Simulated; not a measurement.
# O6Ba2MoCo, PBE: a self-consistent calculation at fixed positions

Program: an electronic-structure code (development build), plane waves with its own PAW datasets. The cell is a slab in vacuum. It was generated, and needn't be a real material.

## Input

Lengths are in Å, energies in eV and positions fractional. Keys for the starting density, mixing and convergence are left out.

```yaml
crystal:
  lattice:
    - [5.835671, 0.0, 0.0]
    - [2.796724, 4.933702, 0.0]
    - [0.0, 0.0, 20.75338682]
  atoms:
    - { symbol: O, position: [0.52804, 0.537207, 0.56059829], spin: 0.0 }
    - { symbol: O, position: [0.898945, 0.348473, 0.46132986], spin: 0.0 }
    - { symbol: O, position: [0.884984, 0.835666, 0.47553823], spin: 0.0 }
    - { symbol: O, position: [0.518885, 0.094146, 0.56488396], spin: 0.0 }
    - { symbol: O, position: [0.375637, 0.861128, 0.47643995], spin: 0.0 }
    - { symbol: O, position: [0.014793, 0.537156, 0.57338656], spin: 0.0 }
    - { symbol: Ba, position: [0.369292, 0.385418, 0.46310606], spin: 0.0 }
    - { symbol: Ba, position: [0.041208, 0.026567, 0.5904283], spin: 0.0 }
    - { symbol: Mo, position: [0.708235, 0.695393, 0.51346271], spin: 2.0 }
    - { symbol: Co, position: [0.009638, 0.079988, 0.4095717], spin: -3.0 }
kpoints:
  mp_grid: { grid: [4, 4, 1], shift: [0.0, 0.0, 0.0] }
magnetization:
  spin_polarized: true
scf:
  occupations: { method: cold, width: 0.0222 }
hamiltonian:
  pseudopotentials: { kind: paw }
  xc: pbe
efield:
  axis: 3
  dipole_correction: true
  amplitude: -0.245
basis:
  ecutwfc: 420
```

## Result

- Free energy: -25386.0843 eV per cell, -2538.6084 eV per atom (its zero depends on the PAW datasets)
- Energy extrapolated to zero smearing: -25386.0842 eV per cell
- Valence electrons: 87
- k-points at the start of the run: 10
- Spin: collinear
- Total spin moment of the cell: about -3.0 μB

Electrons near each atom are the smooth valence density's integral over a sphere (radii in Å: O 0.95, Ba 1.40, Mo 1.40, Co 1.39). The spheres may overlap, only waves up to 11 Å⁻¹ are summed, and the values aren't ionic charges. The spin moments are the program's own, from other spheres that don't overlap.

| Atom | Electrons | Spin moment, μB |
|---|---|---|
| O 1 | 5.61 | -0.12 |
| O 2 | 5.74 | -0.16 |
| O 3 | 5.75 | -0.06 |
| O 4 | 5.49 | -0.21 |
| O 5 | 5.69 | -0.08 |
| O 6 | 5.57 | -0.04 |
| Ba 7 | 7.42 | 0.00 |
| Ba 8 | 7.31 | 0.00 |
| Mo 9 | 13.68 | 0.01 |
| Co 10 | 16.62 | -1.88 |

Long-wave Fourier components of the smooth valence density, as its integral over the cell times exp(-iG·r), in electrons:

| h k l | d, Å | Re | Im |
|---|---|---|---|
| 0 0 1 | 20.753 | -79.7 | -0.78 |
| 0 0 2 | 10.377 | 60.2 | 1.52 |
| 0 0 3 | 6.918 | -34.9 | -2.12 |
| 0 0 4 | 5.188 | 10.9 | 2.42 |
| 1 0 0 | 5.077 | 13.0 | 7.29 |
| 1 1 0 | 4.969 | 4.70 | -12.6 |
| 0 1 0 | 4.934 | 7.73 | 1.49 |
| 1 0 1 | 4.931 | -11.0 | -14.4 |
| 1 0 -1 | 4.931 | -8.74 | -0.67 |
| 1 1 1 | 4.832 | -6.18 | 4.65 |
| 1 1 -1 | 4.832 | 1.31 | 17.8 |
| 0 1 1 | 4.800 | -10.1 | -8.64 |
| 0 1 -1 | 4.800 | -0.88 | 2.82 |
| 1 0 2 | 4.560 | 4.26 | 20.3 |

This state isn't known to be the ground state.
